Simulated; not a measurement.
# InAsO4, PBE: a self-consistent calculation at fixed positions

Program: an electronic-structure code (development build), plane waves with its own PAW datasets. The cell is a known structure type with other elements put in, then strained and with its atoms displaced. It was generated, and needn't be a real material.

## Input

Lengths are in Å, energies in eV and positions fractional. Keys for the starting density, mixing and convergence are left out.

```yaml
crystal:
  lattice:
    - [-2.616401, 2.593438, 3.54806]
    - [2.585363, -2.605099, 3.533761]
    - [2.604924, 2.593623, -3.556665]
  atoms:
    - { symbol: In, position: [0.997333, 0.991138, 0.006803] }
    - { symbol: As, position: [0.266783, 0.73626, 0.526108] }
    - { symbol: O, position: [0.384856, 0.317704, 0.513706] }
    - { symbol: O, position: [0.634408, 0.113137, 0.006429] }
    - { symbol: O, position: [0.833553, 0.870626, 0.498422] }
    - { symbol: O, position: [0.088991, 0.588249, 0.967617] }
kpoints:
  mp_grid: { grid: [4, 4, 5], shift: [0.0, 0.5, 0.0] }
magnetization:
  spin_polarized: false
scf:
  occupations: { method: methfessel_paxton, width: 0.151 }
  lower_state_search: "off"
hamiltonian:
  pseudopotentials: { kind: paw }
  xc: pbe
basis:
  ecutwfc: 420
```

## Result

- Free energy: -12715.1359 eV per cell, -2119.1893 eV per atom (its zero depends on the PAW datasets)
- Energy extrapolated to zero smearing: -12715.1400 eV per cell
- Valence electrons: 52
- k-points at the start of the run: 40
- Spin: not polarised

Electrons near each atom are the smooth valence density's integral over a sphere (radii in Å: In 1.40, As 1.40, O 0.95). The spheres may overlap, only waves up to 11 Å⁻¹ are summed, and the values aren't ionic charges.

| Atom | Electrons |
|---|---|
| In 1 | 11.98 |
| As 2 | 13.64 |
| O 3 | 5.44 |
| O 4 | 5.53 |
| O 5 | 5.41 |
| O 6 | 5.42 |

Long-wave Fourier components of the smooth valence density, as its integral over the cell times exp(-iG·r), in electrons:

| h k l | d, Å | Re | Im |
|---|---|---|---|
| 1 0 -1 | 4.204 | 9.69 | 11.5 |
| 0 1 -1 | 4.191 | 10.5 | -8.77 |
| 1 0 0 | 4.178 | 7.72 | -9.12 |
| 0 1 0 | 4.169 | 9.18 | 10.4 |
| 1 -1 0 | 3.677 | -2.47 | 1.53 |
| 0 0 1 | 3.661 | -2.11 | 2.58 |
| 1 1 -1 | 3.541 | -0.57 | -0.20 |
| 1 -1 -1 | 2.595 | 0.11 | 1.38 |
| 1 -1 1 | 2.594 | -0.22 | -2.74 |
| 1 1 -2 | 2.556 | 11.6 | 18.7 |
| 2 0 -1 | 2.555 | 17.8 | -14.8 |
| 0 2 -1 | 2.546 | 19.5 | -10.2 |
| 1 1 0 | 2.534 | 11.3 | 15.1 |
| 2 -1 -1 | 2.213 | 6.07 | -10.1 |

This state isn't known to be the ground state.
